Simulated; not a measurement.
# Cl4Si4, r2SCAN: a self-consistent calculation at fixed positions

Program: an electronic-structure code (development build), plane waves with its own PAW datasets. The cell is a known structure type with other elements put in, then strained and with its atoms displaced. It was generated, and needn't be a real material.

## Input

Lengths are in Å, energies in eV and positions fractional. Keys for the starting density, mixing and convergence are left out.

```yaml
crystal:
  lattice:
    - [5.190909, -0.00121, 0.000223]
    - [-0.00121, 5.300697, 0.060137]
    - [0.000223, 0.060137, 5.325489]
  atoms:
    - { symbol: Cl, position: [0.105089, 0.126916, 0.162474] }
    - { symbol: Cl, position: [0.371888, 0.83239, 0.651124] }
    - { symbol: Cl, position: [0.641275, 0.370776, 0.832631] }
    - { symbol: Cl, position: [0.856808, 0.64321, 0.368304] }
    - { symbol: Si, position: [0.838776, 0.86508, 0.838852] }
    - { symbol: Si, position: [0.640378, 0.145719, 0.380614] }
    - { symbol: Si, position: [0.349946, 0.668243, 0.15171] }
    - { symbol: Si, position: [0.144916, 0.385324, 0.645584] }
kpoints:
  mp_grid: { grid: [4, 4, 4], shift: [0.0, 0.5, 0.0] }
magnetization:
  spin_polarized: false
scf:
  occupations: { method: fermi_dirac }
  lower_state_search: "off"
hamiltonian:
  pseudopotentials: { kind: paw }
  xc: r2scan
basis:
  ecutwfc: 500
```

## Result

- Free energy: -6886.6109 eV per cell, -860.8264 eV per atom (its zero depends on the PAW datasets)
- Energy extrapolated to zero smearing: -6886.5943 eV per cell
- Valence electrons: 44
- k-points at the start of the run: 32
- Spin: not polarised

Electrons near each atom are the smooth valence density's integral over a sphere (radii in Å: Cl 1.28, Si 1.40). The spheres may overlap, only waves up to 11 Å⁻¹ are summed, and the values aren't ionic charges.

| Atom | Electrons |
|---|---|
| Cl 1 | 6.24 |
| Cl 2 | 6.29 |
| Cl 3 | 6.26 |
| Cl 4 | 6.27 |
| Si 5 | 2.76 |
| Si 6 | 2.75 |
| Si 7 | 2.70 |
| Si 8 | 2.78 |

Long-wave Fourier components of the smooth valence density, as its integral over the cell times exp(-iG·r), in electrons:

| h k l | d, Å | Re | Im |
|---|---|---|---|
| 0 0 1 | 5.324 | -1.88 | 0.86 |
| 0 1 0 | 5.300 | -0.57 | 1.55 |
| 1 0 0 | 5.191 | 0.30 | 1.30 |
| 0 1 1 | 3.799 | 0.40 | -6.47 |
| 1 0 1 | 3.717 | -0.13 | -7.34 |
| 1 0 -1 | 3.717 | 0.96 | 6.60 |
| 0 1 -1 | 3.714 | 1.18 | -3.29 |
| 1 -1 0 | 3.709 | 0.02 | -3.78 |
| 1 1 0 | 3.708 | 1.61 | -5.76 |
| 1 -1 -1 | 3.066 | 3.92 | 5.33 |
| 1 1 1 | 3.066 | 4.14 | 3.90 |
| 1 -1 1 | 3.021 | 3.84 | -4.58 |
| 1 1 -1 | 3.020 | 4.78 | -4.65 |
| 0 0 2 | 2.662 | -4.44 | 0.03 |

This state isn't known to be the ground state.
